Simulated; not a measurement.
# YGe2Rh2, r2SCAN: a self-consistent calculation at fixed positions

Program: an electronic-structure code (development build), plane waves with its own PAW datasets. The cell is a slab in vacuum. It was generated, and needn't be a real material.

## Input

Lengths are in Å, energies in eV and positions fractional. Keys for the starting density, mixing and convergence are left out.

```yaml
crystal:
  lattice:
    - [5.757724, 0.0, 0.0]
    - [1.32876, 3.965298, 0.0]
    - [0.0, 0.0, 19.84183236]
  atoms:
    - { symbol: "Y", position: [0.02233, 0.018309, 0.42838786] }
    - { symbol: Ge, position: [0.40935, 0.314428, 0.49010572] }
    - { symbol: Ge, position: [0.950866, 0.545433, 0.53499183] }
    - { symbol: Rh, position: [0.591537, 0.743721, 0.46874951] }
    - { symbol: Rh, position: [0.73528, 0.153313, 0.57161215] }
kpoints:
  mp_grid: { grid: [4, 5, 1], shift: [0.0, 0.5, 0.0] }
magnetization:
  spin_polarized: false
scf:
  occupations: { method: cold, width: 0.163 }
hamiltonian:
  pseudopotentials: { kind: paw }
  xc: r2scan
efield:
  axis: 3
  dipole_correction: true
basis:
  ecutwfc: 500
```

## Result

- Free energy: -25295.0069 eV per cell, -5059.0014 eV per atom (its zero depends on the PAW datasets)
- Energy extrapolated to zero smearing: -25295.0026 eV per cell
- Valence electrons: 73
- k-points at the start of the run: 11
- Spin: not polarised

Electrons near each atom are the smooth valence density's integral over a sphere (radii in Å: Y 1.40, Ge 1.40, Rh 1.40). The spheres may overlap, only waves up to 11 Å⁻¹ are summed, and the values aren't ionic charges.

| Atom | Electrons |
|---|---|
| Y 1 | 8.70 |
| Ge 2 | 13.28 |
| Ge 3 | 13.16 |
| Rh 4 | 16.41 |
| Rh 5 | 16.18 |

Long-wave Fourier components of the smooth valence density, as its integral over the cell times exp(-iG·r), in electrons:

| h k l | d, Å | Re | Im |
|---|---|---|---|
| 0 0 1 | 19.842 | -68.7 | 1.56 |
| 0 0 2 | 9.921 | 56.9 | -2.71 |
| 0 0 3 | 6.614 | -40.9 | 3.01 |
| 1 0 0 | 5.459 | -4.32 | 18.5 |
| 1 0 1 | 5.264 | -1.39 | -15.1 |
| 1 0 -1 | 5.264 | 11.2 | -18.5 |
| 0 0 4 | 4.960 | 24.5 | -2.21 |
| 1 0 2 | 4.783 | 4.47 | 8.17 |
| 1 0 -2 | 4.783 | -17.6 | 15.9 |
| 1 0 3 | 4.210 | -4.39 | 1.20 |
| 1 0 -3 | 4.210 | 21.7 | -12.1 |
| 0 0 5 | 3.968 | -10.4 | 0.39 |
| 0 1 0 | 3.965 | -1.53 | -5.32 |
| 0 1 1 | 3.888 | 8.03 | 2.98 |

This state isn't known to be the ground state.
